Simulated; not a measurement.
# Si2CaPd2, r2SCAN: a self-consistent calculation at fixed positions

Program: an electronic-structure code (development build), plane waves with its own PAW datasets. The cell is a known structure type with other elements put in, at an estimated volume. It was generated, and needn't be a real material.

## Input

Lengths are in Å, energies in eV and positions fractional. Keys for the starting density, mixing and convergence are left out.

```yaml
crystal:
  lattice:
    - [0.0, 4.095239, 0.0]
    - [4.095239, 0.0, 0.0]
    - [2.04762, 2.04762, -4.955622]
  atoms:
    - { symbol: Si, position: [0.384, 0.384, 0.232] }
    - { symbol: Si, position: [0.616, 0.616, 0.768] }
    - { symbol: Ca, position: [0.0, 0.0, 0.0] }
    - { symbol: Pd, position: [0.75, 0.25, 0.5] }
    - { symbol: Pd, position: [0.25, 0.75, 0.5] }
kpoints:
  mp_grid: { grid: [5, 5, 4], shift: [0.0, 0.0, 0.0] }
magnetization:
  spin_polarized: false
scf:
  occupations: { method: fermi_dirac, width: 0.0277 }
  lower_state_search: "off"
hamiltonian:
  pseudopotentials: { kind: paw }
  xc: r2scan
basis:
  ecutwfc: 500
```

## Result

- Free energy: -17075.3106 eV per cell, -3415.0621 eV per atom (its zero depends on the PAW datasets)
- Energy extrapolated to zero smearing: -17075.3071 eV per cell
- Valence electrons: 54
- k-points at the start of the run: 33
- Spin: not polarised

Electrons near each atom are the smooth valence density's integral over a sphere (radii in Å: Si 1.40, Ca 1.40, Pd 1.40). The spheres may overlap, only waves up to 11 Å⁻¹ are summed, and the values aren't ionic charges.

| Atom | Electrons |
|---|---|
| Si 1 | 3.76 |
| Si 2 | 3.76 |
| Ca 3 | 8.50 |
| Pd 4 | 17.61 |
| Pd 5 | 17.61 |

Long-wave Fourier components of the smooth valence density, as its integral over the cell times exp(-iG·r), in electrons:

| h k l | d, Å | Re | Im |
|---|---|---|---|
| 0 0 1 | 4.956 | -22.1 | 0.00 |
| 0 1 0 | 3.785 | 3.95 | 0.00 |
| 1 0 0 | 3.785 | 3.95 | 0.00 |
| 0 1 1 | 3.785 | 3.95 | 0.00 |
| 1 0 1 | 3.785 | 3.95 | 0.00 |
| 1 1 1 | 2.896 | -15.3 | 0.00 |
| 1 -1 0 | 2.896 | -15.3 | 0.00 |
| 0 1 -1 | 2.571 | 5.50 | 0.00 |
| 1 0 -1 | 2.571 | 5.50 | 0.00 |
| 0 1 2 | 2.571 | 5.50 | 0.00 |
| 1 0 2 | 2.571 | 5.50 | 0.00 |
| 1 1 0 | 2.500 | 24.5 | 0.00 |
| 1 -1 1 | 2.500 | 24.5 | 0.00 |
| 1 -1 -1 | 2.500 | 24.5 | 0.00 |

This state isn't known to be the ground state.
